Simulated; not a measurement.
# PbCl2, ωPBEh: a self-consistent calculation at fixed positions

Program: an electronic-structure code (development build), plane waves with its own PAW datasets. The cell is a known structure type with other elements put in, then strained and with its atoms displaced. It was generated, and needn't be a real material.

## Input

Lengths are in Å, energies in eV and positions fractional. Keys for the starting density, mixing and convergence are left out.

```yaml
crystal:
  lattice:
    - [4.150681, -0.003353, 0.009044]
    - [-2.078244, 3.540544, 0.027713]
    - [0.013359, 0.054981, 6.073156]
  atoms:
    - { symbol: Pb, position: [0.993571, 0.991229, 0.994919] }
    - { symbol: Cl, position: [0.322621, 0.670199, 0.207504] }
    - { symbol: Cl, position: [0.670658, 0.343261, 0.799998] }
kpoints:
  mp_grid: { grid: [3, 3, 2], shift: [0, 0, 0] }
magnetization:
  spin_polarized: false
scf:
  occupations: { method: fermi_dirac }
hamiltonian:
  pseudopotentials: { kind: paw }
  xc: wpbeh
basis:
  ecutwfc: 420
```

## Result

The hybrid ran on the mesh above. Its free energy and density were then corrected to a 5×5×3 mesh, by adding the change that a PBE run showed between the two meshes.

- Free energy: -14062.0949 eV per cell, -4687.3650 eV per atom (its zero depends on the PAW datasets)
- Valence electrons: 28
- k-points at the start of the run: 10
- Spin: not polarised

Electrons near each atom are the smooth valence density's integral over a sphere (radii in Å: Pb 1.40, Cl 1.28). The spheres may overlap, only waves up to 11 Å⁻¹ are summed, and the values aren't ionic charges.

| Atom | Electrons |
|---|---|
| Pb 1 | 11.98 |
| Cl 2 | 6.31 |
| Cl 3 | 6.33 |

Long-wave Fourier components of the smooth valence density, as its integral over the cell times exp(-iG·r), in electrons:

| h k l | d, Å | Re | Im |
|---|---|---|---|
| 0 0 1 | 6.072 | 14.9 | 0.27 |
| 1 -1 0 | 3.583 | 4.11 | -0.41 |
| 1 0 0 | 3.578 | 4.65 | 0.26 |
| 0 1 0 | 3.538 | 4.12 | 0.65 |
| 1 0 1 | 3.100 | 0.41 | 0.57 |
| 1 -1 -1 | 3.093 | 0.57 | -0.98 |
| 0 1 1 | 3.082 | 12.6 | 0.32 |
| 1 -1 1 | 3.079 | 12.6 | 0.35 |
| 1 0 -1 | 3.065 | 12.9 | 0.29 |
| 0 0 2 | 3.036 | 1.70 | 0.77 |
| 0 1 -1 | 3.033 | 0.59 | 0.30 |
| 1 0 2 | 2.330 | 4.96 | 0.59 |
| 0 1 2 | 2.325 | 9.51 | 0.30 |
| 1 -1 -2 | 2.322 | 5.26 | -0.45 |

This state isn't known to be the ground state.
